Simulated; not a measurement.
# BaSnAg2Se4, r2SCAN: a self-consistent calculation at fixed positions

Program: an electronic-structure code (development build), plane waves with its own PAW datasets. The cell is disordered. It was generated, and needn't be a real material.

## Input

Lengths are in Å, energies in eV and positions fractional. Keys for the starting density, mixing and convergence are left out.

```yaml
crystal:
  lattice:
    - [6.589658, 1.21645, -0.202973]
    - [-0.435361, 6.861725, -0.325528]
    - [-0.450765, -0.072353, 5.57028]
  atoms:
    - { symbol: Ba, position: [0.853653, 0.197945, 0.086757] }
    - { symbol: Sn, position: [0.37037, 0.962443, 0.164716] }
    - { symbol: Ag, position: [0.146236, 0.328517, 0.638681] }
    - { symbol: Ag, position: [0.397265, 0.691344, 0.612127] }
    - { symbol: Se, position: [0.298757, 0.541046, 0.096548] }
    - { symbol: Se, position: [0.752439, 0.711168, 0.995109] }
    - { symbol: Se, position: [0.834189, 0.667758, 0.501992] }
    - { symbol: Se, position: [0.563709, 0.22126, 0.545942] }
kpoints:
  mp_grid: { grid: [3, 3, 3], shift: [0.5, 0.0, 0.5] }
magnetization:
  spin_polarized: false
scf:
  occupations: { method: fermi_dirac }
  lower_state_search: "off"
hamiltonian:
  pseudopotentials: { kind: paw }
  xc: r2scan
basis:
  ecutwfc: 500
```

## Result

- Free energy: -49124.9733 eV per cell, -6140.6217 eV per atom (its zero depends on the PAW datasets)
- Energy extrapolated to zero smearing: -49124.8991 eV per cell
- Valence electrons: 126
- k-points at the start of the run: 14
- Spin: not polarised

Electrons near each atom are the smooth valence density's integral over a sphere (radii in Å: Ba 1.40, Sn 1.40, Ag 1.40, Se 1.40). The spheres may overlap, only waves up to 11 Å⁻¹ are summed, and the values aren't ionic charges.

| Atom | Electrons |
|---|---|
| Ba 1 | 7.28 |
| Sn 2 | 11.95 |
| Ag 3 | 17.81 |
| Ag 4 | 17.78 |
| Se 5 | 14.78 |
| Se 6 | 14.77 |
| Se 7 | 14.73 |
| Se 8 | 14.86 |

Long-wave Fourier components of the smooth valence density, as the integral over the cell of the density times exp(-iG·r), in electrons:

| h k l | d, Å | Re | Im |
|---|---|---|---|
| 0 1 0 | 6.827 | -22.7 | 12.9 |
| 1 0 0 | 6.618 | -17.4 | -7.87 |
| 0 0 1 | 5.549 | -13.7 | 6.65 |
| 1 1 0 | 5.051 | -18.5 | -0.37 |
| 1 -1 0 | 4.500 | 2.91 | 15.4 |
| 1 0 -1 | 4.493 | 2.63 | -1.00 |
| 0 1 -1 | 4.398 | 0.78 | 22.0 |
| 0 1 1 | 4.220 | 11.5 | 0.27 |
| 1 0 1 | 4.046 | 6.25 | 3.55 |
| 1 1 -1 | 3.963 | 3.38 | 0.59 |
| 1 -1 -1 | 3.574 | 16.7 | 0.86 |
| 1 1 1 | 3.543 | 5.62 | -8.55 |
| 1 -1 1 | 3.422 | -5.30 | 16.3 |
| 0 2 0 | 3.414 | -30.2 | -21.7 |

This state isn't known to be the ground state.
